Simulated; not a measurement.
# W6Mg6, PBE: a self-consistent calculation at fixed positions

Program: an electronic-structure code (development build), plane waves with its own PAW datasets. The cell is a slab in vacuum. It was generated, and needn't be a real material.

## Input

Lengths are in Å, energies in eV and positions fractional. Keys for the starting density, mixing and convergence are left out.

```yaml
crystal:
  lattice:
    - [7.506123, 0.0, 0.0]
    - [0.214931, 4.977331, 0.0]
    - [0.0, 0.0, 21.833612]
  atoms:
    - { symbol: W, position: [0.280039, 0.248669, 0.062295] }
    - { symbol: W, position: [0.618257, 0.299111, 0.222762] }
    - { symbol: W, position: [0.055013, 0.292701, 0.391748] }
    - { symbol: W, position: [0.112198, 0.758396, 0.115327] }
    - { symbol: W, position: [0.425857, 0.685642, 0.280847] }
    - { symbol: W, position: [0.819096, 0.772862, 0.458049] }
    - { symbol: Mg, position: [0.770512, 0.227081, 0.051603] }
    - { symbol: Mg, position: [0.181021, 0.285693, 0.207152] }
    - { symbol: Mg, position: [0.528983, 0.238419, 0.39063] }
    - { symbol: Mg, position: [0.585118, 0.705709, 0.095961] }
    - { symbol: Mg, position: [0.969988, 0.733511, 0.264916] }
    - { symbol: Mg, position: [0.310672, 0.7477, 0.420666] }
kpoints:
  mp_grid: { grid: [3, 4, 1], shift: [0.0, 0.5, 0.0] }
magnetization:
  spin_polarized: false
scf:
  occupations: { method: fermi_dirac }
  lower_state_search: "off"
hamiltonian:
  pseudopotentials: { kind: paw }
  xc: pbe
basis:
  ecutwfc: 420
```

## Result

- Free energy: -73817.3079 eV per cell, -6151.4423 eV per atom (its zero depends on the PAW datasets)
- Energy extrapolated to zero smearing: -73816.9356 eV per cell
- Valence electrons: 144
- k-points at the start of the run: 6
- Spin: not polarised

Electrons near each atom are the smooth valence density's integral over a sphere (radii in Å: W 1.40, Mg 1.40). The spheres may overlap, only waves up to 11 Å⁻¹ are summed, and the values aren't ionic charges.

| Atom | Electrons |
|---|---|
| W 1 | 11.84 |
| W 2 | 11.87 |
| W 3 | 11.74 |
| W 4 | 11.82 |
| W 5 | 11.89 |
| W 6 | 11.76 |
| Mg 7 | 8.65 |
| Mg 8 | 8.73 |
| Mg 9 | 8.65 |
| Mg 10 | 8.68 |
| Mg 11 | 8.63 |
| Mg 12 | 8.75 |

Long-wave Fourier components of the smooth valence density, as its integral over the cell times exp(-iG·r), in electrons:

| h k l | d, Å | Re | Im |
|---|---|---|---|
| 0 0 1 | 21.834 | 1.62 | -93.0 |
| 0 0 2 | 10.917 | 0.86 | -2.76 |
| 1 0 0 | 7.499 | -2.45 | -10.3 |
| 0 0 3 | 7.278 | -2.07 | -39.0 |
| 1 0 1 | 7.092 | -14.4 | -1.40 |
| 1 0 -1 | 7.092 | 6.83 | -10.6 |
| 1 0 2 | 6.181 | 4.93 | 6.10 |
| 1 0 -2 | 6.181 | 9.41 | 6.61 |
| 0 0 4 | 5.458 | -2.69 | 1.19 |
| 1 0 3 | 5.223 | -13.2 | -9.53 |
| 1 0 -3 | 5.223 | -1.29 | 1.73 |
| 0 1 0 | 4.977 | -11.9 | -0.13 |
| 0 1 1 | 4.853 | -0.09 | -0.64 |
| 0 1 -1 | 4.853 | 0.01 | -24.2 |

This state isn't known to be the ground state.
